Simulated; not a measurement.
# F6TiRb2Ba, r2SCAN: a self-consistent calculation at fixed positions

Program: an electronic-structure code (development build), plane waves with its own PAW datasets. The cell is a known structure type with other elements put in, then strained and with its atoms displaced. It was generated, and needn't be a real material.

## Input

Lengths are in Å, energies in eV and positions fractional. Keys for the starting density, mixing and convergence are left out.

```yaml
crystal:
  lattice:
    - [-0.050126, 4.315119, 4.378241]
    - [4.258276, -0.014261, 4.342376]
    - [4.363842, 4.384821, -0.119827]
  atoms:
    - { symbol: F, position: [0.769829, 0.220009, 0.214006] }
    - { symbol: F, position: [0.249783, 0.778012, 0.179055] }
    - { symbol: F, position: [0.222053, 0.751413, 0.811063] }
    - { symbol: F, position: [0.780118, 0.222862, 0.779686] }
    - { symbol: F, position: [0.217303, 0.217823, 0.790925] }
    - { symbol: F, position: [0.784043, 0.76784, 0.218172] }
    - { symbol: Ti, position: [0.016007, 0.991269, 0.98805] }
    - { symbol: Rb, position: [0.28248, 0.213483, 0.253519] }
    - { symbol: Rb, position: [0.762703, 0.770062, 0.724225] }
    - { symbol: Ba, position: [0.500799, 0.506739, 0.501511] }
kpoints:
  mp_grid: { grid: [4, 4, 4], shift: [0.0, 0.5, 0.0] }
magnetization:
  spin_polarized: false
scf:
  occupations: { method: gaussian, width: 0.0188 }
  lower_state_search: "off"
hamiltonian:
  pseudopotentials: { kind: paw }
  xc: r2scan
basis:
  ecutwfc: 500
```

## Result

- Free energy: -19896.5089 eV per cell, -1989.6509 eV per atom (its zero depends on the PAW datasets)
- Energy extrapolated to zero smearing: -19896.5077 eV per cell
- Valence electrons: 82
- k-points at the start of the run: 32
- Spin: not polarised

Electrons near each atom are the smooth valence density's integral over a sphere (radii in Å: F 0.96, Ti 1.40, Rb 1.40, Ba 1.40). The spheres may overlap, only waves up to 11 Å⁻¹ are summed, and the values aren't ionic charges.

| Atom | Electrons |
|---|---|
| F 1 | 6.77 |
| F 2 | 6.81 |
| F 3 | 6.83 |
| F 4 | 6.79 |
| F 5 | 6.79 |
| F 6 | 6.77 |
| Ti 7 | 12.40 |
| Rb 8 | 7.47 |
| Rb 9 | 7.47 |
| Ba 10 | 7.54 |

Long-wave Fourier components of the smooth valence density, as its integral over the cell times exp(-iG·r), in electrons:

| h k l | d, Å | Re | Im |
|---|---|---|---|
| 0 0 1 | 5.160 | 12.8 | 0.80 |
| 1 0 0 | 5.052 | 8.16 | -0.86 |
| 0 1 0 | 4.997 | 11.0 | 1.09 |
| 1 1 1 | 4.976 | 11.0 | 0.88 |
| 1 1 0 | 4.418 | 16.5 | 0.14 |
| 1 0 1 | 4.356 | 16.7 | -0.95 |
| 0 1 1 | 4.334 | 16.5 | 1.10 |
| 1 0 -1 | 3.150 | 10.3 | -6.93 |
| 0 1 -1 | 3.131 | 10.3 | 1.98 |
| 1 1 2 | 3.091 | 11.9 | -0.38 |
| 2 1 1 | 3.073 | 9.50 | -0.87 |
| 1 -1 0 | 3.054 | 8.67 | -1.47 |
| 1 2 1 | 3.040 | 9.26 | -1.07 |
| 1 1 -1 | 2.700 | 6.97 | -1.55 |

This state isn't known to be the ground state.
